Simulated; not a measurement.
# Yb4Cd2Sb4, a composed functional: a self-consistent calculation at fixed positions

Program: an electronic-structure code (development build), plane waves with its own PAW datasets. The cell is strained, with displaced atoms. It was generated, and needn't be a real material.

## Input

Lengths are in Å, energies in eV and positions fractional. Keys for the starting density, mixing and convergence are left out.

```yaml
crystal:
  lattice:
    - [4.722394, 0.021104, -0.058968]
    - [2.3214, -9.029125, -0.166994]
    - [0.091649, -0.113337, -7.026264]
  atoms:
    - { symbol: Yb, position: [0.26735, 0.386394, 0.492892] }
    - { symbol: Yb, position: [0.683321, 0.604552, 0.950488] }
    - { symbol: Yb, position: [0.515889, 0.028328, 0.78075] }
    - { symbol: Yb, position: [0.548636, 0.943712, 0.283175] }
    - { symbol: Cd, position: [0.084827, 0.782079, 0.601582] }
    - { symbol: Cd, position: [0.881607, 0.228208, 0.115716] }
    - { symbol: Sb, position: [0.084789, 0.878427, 0.025134] }
    - { symbol: Sb, position: [0.89762, 0.115238, 0.520543] }
    - { symbol: Sb, position: [0.28207, 0.379153, 0.049515] }
    - { symbol: Sb, position: [0.632224, 0.655184, 0.4715] }
kpoints:
  mp_grid: { grid: [4, 2, 3], shift: [0.5, 0.0, 0.5] }
magnetization:
  spin_polarized: false
scf:
  occupations: { method: fermi_dirac }
  lower_state_search: "off"
hamiltonian:
  pseudopotentials: { kind: paw }
  xc: { exchange: { b88: 0.74, pbe: 0.26 }, correlation: lda }
basis:
  ecutwfc: 420
```

## Result

- Free energy: -98491.5866 eV per cell, -9849.1587 eV per atom (its zero depends on the PAW datasets)
- Energy extrapolated to zero smearing: -98491.5274 eV per cell
- Valence electrons: 196
- k-points at the start of the run: 12
- Spin: not polarised

Electrons near each atom are the smooth valence density's integral over a sphere (radii in Å: Yb 1.40, Cd 1.40, Sb 1.40). The spheres may overlap, only waves up to 11 Å⁻¹ are summed, and the values aren't ionic charges.

| Atom | Electrons |
|---|---|
| Yb 1 | 22.00 |
| Yb 2 | 22.01 |
| Yb 3 | 22.12 |
| Yb 4 | 22.15 |
| Cd 5 | 18.81 |
| Cd 6 | 18.80 |
| Sb 7 | 13.29 |
| Sb 8 | 13.33 |
| Sb 9 | 13.31 |
| Sb 10 | 13.30 |

Long-wave Fourier components of the smooth valence density, as its integral over the cell times exp(-iG·r), in electrons:

| h k l | d, Å | Re | Im |
|---|---|---|---|
| 0 1 0 | 9.036 | 17.6 | 5.02 |
| 0 0 1 | 7.022 | -2.86 | -2.40 |
| 0 1 1 | 5.631 | -17.2 | -3.72 |
| 0 1 -1 | 5.462 | 10.5 | -5.70 |
| 1 0 0 | 4.578 | -13.2 | 7.45 |
| 1 1 0 | 4.557 | -16.7 | 3.65 |
| 0 2 0 | 4.518 | 8.57 | 9.33 |
| 1 1 1 | 3.881 | -7.47 | -25.8 |
| 1 0 1 | 3.865 | 4.22 | 17.3 |
| 0 2 1 | 3.855 | 29.0 | 0.65 |
| 1 0 -1 | 3.806 | -7.26 | 19.4 |
| 1 1 -1 | 3.767 | 15.7 | -25.6 |
| 0 2 -1 | 3.746 | -16.4 | -12.8 |
| 1 -1 0 | 3.733 | 7.13 | 19.6 |

This state isn't known to be the ground state.
